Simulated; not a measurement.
# Ce2As2, PBE: a self-consistent calculation at fixed positions

Program: an electronic-structure code (development build), plane waves with its own PAW datasets. The cell is strained, with displaced atoms. It was generated, and needn't be a real material.

## Input

Lengths are in Å, energies in eV and positions fractional. Keys for the starting density, mixing and convergence are left out.

```yaml
crystal:
  lattice:
    - [-3.039541, 6.111771, 3.088334]
    - [3.062844, 0.032327, 3.046983]
    - [3.097317, 3.085847, -0.002147]
  atoms:
    - { symbol: Ce, position: [0.97813, 0.998572, 0.983242] }
    - { symbol: Ce, position: [0.483119, 0.523089, 0.996368] }
    - { symbol: As, position: [0.253458, 0.694132, 0.556304] }
    - { symbol: As, position: [0.777679, 0.252407, 0.500767] }
kpoints:
  mp_grid: { grid: [3, 5, 5], shift: [0.5, 0.0, 0.0] }
magnetization:
  spin_polarized: false
scf:
  occupations: { method: fermi_dirac }
  lower_state_search: "off"
hamiltonian:
  pseudopotentials: { kind: paw }
  xc: pbe
basis:
  ecutwfc: 420
```

## Result

- Free energy: -22868.5810 eV per cell, -5717.1453 eV per atom (its zero depends on the PAW datasets)
- Energy extrapolated to zero smearing: -22868.3287 eV per cell
- Valence electrons: 54
- k-points at the start of the run: 38
- Spin: not polarised

Electrons near each atom are the smooth valence density's integral over a sphere (radii in Å: Ce 1.40, As 1.40). The spheres may overlap, only waves up to 11 Å⁻¹ are summed, and the values aren't ionic charges.

| Atom | Electrons |
|---|---|
| Ce 1 | 9.32 |
| Ce 2 | 9.27 |
| As 3 | 14.16 |
| As 4 | 14.20 |

Long-wave Fourier components of the smooth valence density, as its integral over the cell times exp(-iG·r), in electrons:

| h k l | d, Å | Re | Im |
|---|---|---|---|
| 1 0 0 | 7.075 | 2.08 | 0.10 |
| 0 1 1 | 3.714 | 0.22 | 1.46 |
| 1 0 1 | 3.706 | 2.05 | 0.08 |
| 0 1 0 | 3.672 | -4.05 | 0.25 |
| 0 0 1 | 3.558 | -10.1 | 4.72 |
| 1 1 1 | 3.555 | -10.7 | 3.83 |
| 2 0 0 | 3.537 | -10.4 | 7.15 |
| 1 -1 0 | 3.506 | -10.1 | 8.03 |
| 1 -1 -1 | 3.074 | 29.8 | -0.61 |
| 2 0 1 | 3.062 | 27.9 | -4.72 |
| 1 1 0 | 3.058 | 29.1 | 1.89 |
| 1 0 -1 | 2.828 | -4.78 | -0.62 |
| 2 1 1 | 2.821 | -3.32 | 1.82 |
| 2 -1 0 | 2.789 | 0.66 | -0.58 |

This state isn't known to be the ground state.
